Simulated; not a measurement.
# Ir, r2SCAN: a self-consistent calculation at fixed positions

Program: an electronic-structure code (development build), plane waves with its own PAW datasets. The system is an isolated atom, molecule or cluster in a periodic box.

## Input

Lengths are in Å, energies in eV and positions fractional. Keys for the starting density, mixing and convergence are left out.

```yaml
crystal:
  lattice:
    - [9.329739, 0.0, 0.0]
    - [0.0, 9.329739, 0.0]
    - [0.0, 0.0, 9.329739]
  atoms:
    - { symbol: Ir, position: [0.5, 0.5, 0.5], spin: 3.0 }
kpoints:
  mp_grid: { grid: [1, 1, 1], shift: [0.0, 0.0, 0.0] }
magnetization:
  spin_polarized: true
scf:
  occupations: { method: fermi_dirac, width: 0.0249 }
hamiltonian:
  pseudopotentials: { kind: paw }
  xc: r2scan
basis:
  ecutwfc: 500
```

## Result

- Free energy: -11941.6036 eV per cell, -11941.6036 eV per atom (its zero depends on the PAW datasets)
- Energy extrapolated to zero smearing: -11941.6036 eV per cell
- Valence electrons: 17
- k-points at the start of the run: 1 (the crystal's symmetry wasn't imposed)
- Spin: collinear
- Total spin moment of the cell: about 3.0 μB

Electrons near each atom are the smooth valence density's integral over a sphere (radii in Å: Ir 1.40). The spheres may overlap, only waves up to 11 Å⁻¹ are summed, and the values aren't ionic charges. The spin moments are the program's own, from other spheres that don't overlap.

| Atom | Electrons | Spin moment, μB |
|---|---|---|
| Ir 1 | 15.26 | 3.00 |

Long-wave Fourier components of the smooth valence density, as its integral over the cell times exp(-iG·r), in electrons:

| h k l | d, Å | Re | Im |
|---|---|---|---|
| 0 0 1 | 9.330 | -15.9 | 0.00 |
| 0 1 0 | 9.330 | -15.9 | 0.00 |
| 1 0 0 | 9.330 | -15.9 | 0.00 |
| 0 1 1 | 6.597 | 15.1 | 0.00 |
| 0 1 -1 | 6.597 | 14.9 | 0.00 |
| 1 0 1 | 6.597 | 15.1 | 0.00 |
| 1 0 -1 | 6.597 | 14.9 | 0.00 |
| 1 1 0 | 6.597 | 15.1 | 0.00 |
| 1 -1 0 | 6.597 | 14.9 | 0.00 |
| 1 1 1 | 5.386 | -14.3 | 0.00 |
| 1 1 -1 | 5.386 | -14.0 | 0.00 |
| 1 -1 1 | 5.386 | -14.0 | 0.00 |
| 1 -1 -1 | 5.386 | -14.0 | 0.00 |
| 0 0 2 | 4.665 | 13.3 | 0.00 |

This state isn't known to be the ground state.
